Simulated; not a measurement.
# Rb3Au3Sb2, a composed functional: a self-consistent calculation at fixed positions

Program: an electronic-structure code (development build), plane waves with its own PAW datasets. The cell matches entry 1510512 of the Crystallography Open Database, at 1.015 times its volume per atom.

## Input

Lengths are in Å, energies in eV and positions fractional. Keys for the starting density, mixing and convergence are left out.

```yaml
crystal:
  lattice:
    - [3.23770333, 1.86928497, 7.26636506]
    - [-3.23770333, 1.86928497, 7.26636506]
    - [0.0, -3.73858, 7.26636506]
  atoms:
    - { symbol: Rb, position: [0.5, 0.5, 0.5] }
    - { symbol: Rb, position: [0.0813, 0.0813, 0.0813] }
    - { symbol: Rb, position: [0.9187, 0.9187, 0.9187] }
    - { symbol: Au, position: [0.5, 0.5, 0.0] }
    - { symbol: Au, position: [0.0, 0.5, 0.5] }
    - { symbol: Au, position: [0.5, 0.0, 0.5] }
    - { symbol: Sb, position: [0.2471, 0.2471, 0.2471] }
    - { symbol: Sb, position: [0.7529, 0.7529, 0.7529] }
kpoints:
  mp_grid: { grid: [4, 4, 4], shift: [0.5, 0.5, 0.5] }
magnetization:
  spin_polarized: false
scf:
  occupations: { method: fermi_dirac, width: 0.0281 }
  lower_state_search: "off"
hamiltonian:
  pseudopotentials: { kind: paw }
  xc: { exchange: rpbe, correlation: lyp }
basis:
  ecutwfc: 420
```

## Result

- Free energy: -62250.8193 eV per cell, -7781.3524 eV per atom (its zero depends on the PAW datasets)
- Energy extrapolated to zero smearing: -62250.8193 eV per cell
- Valence electrons: 114
- k-points at the start of the run: 10
- Spin: not polarised

Electrons near each atom are the smooth valence density's integral over a sphere (radii in Å: Rb 1.40, Au 1.40, Sb 1.40). The spheres may overlap, only waves up to 11 Å⁻¹ are summed, and the values aren't ionic charges.

| Atom | Electrons |
|---|---|
| Rb 1 | 7.44 |
| Rb 2 | 7.48 |
| Rb 3 | 7.48 |
| Au 4 | 17.88 |
| Au 5 | 17.88 |
| Au 6 | 17.88 |
| Sb 7 | 13.29 |
| Sb 8 | 13.29 |

Long-wave Fourier components of the smooth valence density, as its integral over the cell times exp(-iG·r), in electrons:

| h k l | d, Å | Re | Im |
|---|---|---|---|
| 1 1 1 | 7.266 | 43.9 | 0.00 |
| 0 0 1 | 5.431 | -10.8 | 0.00 |
| 1 0 0 | 5.431 | -10.8 | 0.00 |
| 0 1 0 | 5.431 | -10.8 | 0.00 |
| 0 1 1 | 4.987 | -27.0 | 0.00 |
| 1 1 0 | 4.987 | -27.0 | 0.00 |
| 1 0 1 | 4.987 | -27.0 | 0.00 |
| 1 1 2 | 3.908 | 7.75 | 0.00 |
| 1 2 1 | 3.908 | 7.75 | 0.00 |
| 2 1 1 | 3.908 | 7.75 | 0.00 |
| 2 2 2 | 3.633 | 15.0 | 0.00 |
| 1 2 2 | 3.442 | -24.0 | 0.00 |
| 2 2 1 | 3.442 | -24.0 | 0.00 |
| 2 1 2 | 3.442 | -24.0 | 0.00 |

This state isn't known to be the ground state.
